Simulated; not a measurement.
# NH3, a composed functional: a self-consistent calculation at fixed positions

Program: an electronic-structure code (development build), plane waves with its own PAW datasets. The system is an isolated atom, molecule or cluster in a periodic box.

## Input

Lengths are in Å, energies in eV and positions fractional. Keys for the starting density, mixing and convergence are left out.

```yaml
crystal:
  lattice:
    - [13.121564, 0.0, 0.0]
    - [0.0, 12.855629, 0.0]
    - [0.0, 0.0, 12.395353]
  atoms:
    - { symbol: "N", position: [0.496643335, 0.49550406, 0.466212476] }
    - { symbol: H, position: [0.559589969, 0.53861859, 0.46786254] }
    - { symbol: H, position: [0.440410031, 0.550479533, 0.475096831] }
    - { symbol: H, position: [0.491759695, 0.449520467, 0.533787524] }
kpoints:
  mp_grid: { grid: [1, 1, 1], shift: [0, 0, 0] }
magnetization:
  spin_polarized: false
scf:
  occupations: { method: fermi_dirac }
hamiltonian:
  pseudopotentials: { kind: paw }
  xc:
    exchange: pbe
    correlation: pbe
    exx: { coeff: 0.184, omega: 0.283 }
basis:
  ecutwfc: 420
```

## Result

- Free energy: -432.5832 eV per cell, -108.1458 eV per atom (its zero depends on the PAW datasets)
- Valence electrons: 8
- k-points at the start of the run: 1
- Spin: not polarised

Electrons near each atom are the smooth valence density's integral over a sphere (radii in Å: N 1.02, H 0.66). The spheres may overlap, only waves up to 11 Å⁻¹ are summed, and the values aren't ionic charges.

| Atom | Electrons |
|---|---|
| N 1 | 5.45 |
| H 2 | 1.01 |
| H 3 | 0.95 |
| H 4 | 0.94 |

Long-wave Fourier components of the smooth valence density, as its integral over the cell times exp(-iG·r), in electrons:

| h k l | d, Å | Re | Im |
|---|---|---|---|
| 1 0 0 | 13.122 | -7.71 | -0.16 |
| 0 1 0 | 12.856 | -7.70 | 0.01 |
| 0 0 1 | 12.395 | -7.60 | -1.29 |
| 1 1 0 | 9.183 | 7.43 | 0.16 |
| 1 -1 0 | 9.183 | 7.42 | 0.14 |
| 1 0 1 | 9.011 | 7.30 | 1.40 |
| 1 0 -1 | 9.011 | 7.34 | -1.09 |
| 0 1 1 | 8.923 | 7.36 | 1.23 |
| 0 1 -1 | 8.923 | 7.26 | -1.27 |
| 1 1 1 | 7.379 | -7.09 | -1.35 |
| 1 1 -1 | 7.379 | -7.02 | 1.06 |
| 1 -1 1 | 7.379 | -6.99 | -1.35 |
| 1 -1 -1 | 7.379 | -7.11 | 1.06 |
| 2 0 0 | 6.561 | 6.91 | 0.30 |

This state isn't known to be the ground state.
